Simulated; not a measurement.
# K2NaAlF6, a composed functional: a self-consistent calculation at fixed positions

Program: an electronic-structure code (development build), plane waves with its own PAW datasets. The cell is a slab in vacuum. It was generated, and needn't be a real material.

## Input

Lengths are in Å, energies in eV and positions fractional. Keys for the starting density, mixing and convergence are left out.

```yaml
crystal:
  lattice:
    - [5.782697, 0.0, 0.0]
    - [0.185728, -5.561862, 0.0]
    - [0.0, 0.0, 19.29146753]
  atoms:
    - { symbol: K, position: [0.905447, 0.598582, 0.54534491] }
    - { symbol: K, position: [0.403324, 0.107228, 0.54529934] }
    - { symbol: Na, position: [0.398171, 0.60583, 0.44138916] }
    - { symbol: Al, position: [0.882984, 0.089253, 0.44197082] }
    - { symbol: F, position: [0.91644, 0.091408, 0.53782349] }
    - { symbol: F, position: [0.702556, 0.317478, 0.4406093] }
    - { symbol: F, position: [0.386561, 0.590847, 0.5593907] }
    - { symbol: F, position: [0.124183, 0.873436, 0.44147345] }
    - { symbol: F, position: [0.102057, 0.325178, 0.44446151] }
    - { symbol: F, position: [0.696625, 0.881023, 0.44819222] }
kpoints:
  mp_grid: { grid: [3, 3, 1], shift: [0.5, 0.5, 0.0] }
magnetization:
  spin_polarized: false
scf:
  occupations: { method: fermi_dirac }
  lower_state_search: "off"
hamiltonian:
  pseudopotentials: { kind: paw }
  xc: { exchange: rpw86, correlation: vwn5 }
efield:
  axis: 3
  dipole_correction: true
basis:
  ecutwfc: 420
```

## Result

- Free energy: -10183.3171 eV per cell, -1018.3317 eV per atom (its zero depends on the PAW datasets)
- Energy extrapolated to zero smearing: -10183.3171 eV per cell
- Valence electrons: 72
- k-points at the start of the run: 5
- Spin: not polarised

Electrons near each atom are the smooth valence density's integral over a sphere (radii in Å: K 1.40, Na 1.40, Al 1.40, F 0.96). The spheres may overlap, only waves up to 11 Å⁻¹ are summed, and the values aren't ionic charges.

| Atom | Electrons |
|---|---|
| K 1 | 7.83 |
| K 2 | 7.82 |
| Na 3 | 8.39 |
| Al 4 | 5.45 |
| F 5 | 6.76 |
| F 6 | 6.83 |
| F 7 | 6.67 |
| F 8 | 6.77 |
| F 9 | 6.76 |
| F 10 | 6.84 |

Long-wave Fourier components of the smooth valence density, as its integral over the cell times exp(-iG·r), in electrons:

| h k l | d, Å | Re | Im |
|---|---|---|---|
| 0 0 1 | 19.291 | -67.4 | -4.74 |
| 0 0 2 | 9.646 | 54.6 | 8.46 |
| 0 0 3 | 6.431 | -36.0 | -10.4 |
| 1 0 0 | 5.779 | 1.51 | -0.97 |
| 0 1 0 | 5.562 | -1.58 | 1.08 |
| 1 0 1 | 5.536 | -0.86 | -0.03 |
| 1 0 -1 | 5.536 | -2.38 | 1.46 |
| 0 1 1 | 5.344 | 1.17 | -1.10 |
| 0 1 -1 | 5.344 | 1.21 | -0.69 |
| 1 0 2 | 4.958 | 0.65 | 1.18 |
| 1 0 -2 | 4.958 | 3.24 | -1.19 |
| 0 0 4 | 4.823 | 15.0 | 10.3 |
| 0 1 2 | 4.818 | -0.23 | 0.60 |
| 0 1 -2 | 4.818 | 0.00 | 0.14 |

This state isn't known to be the ground state.
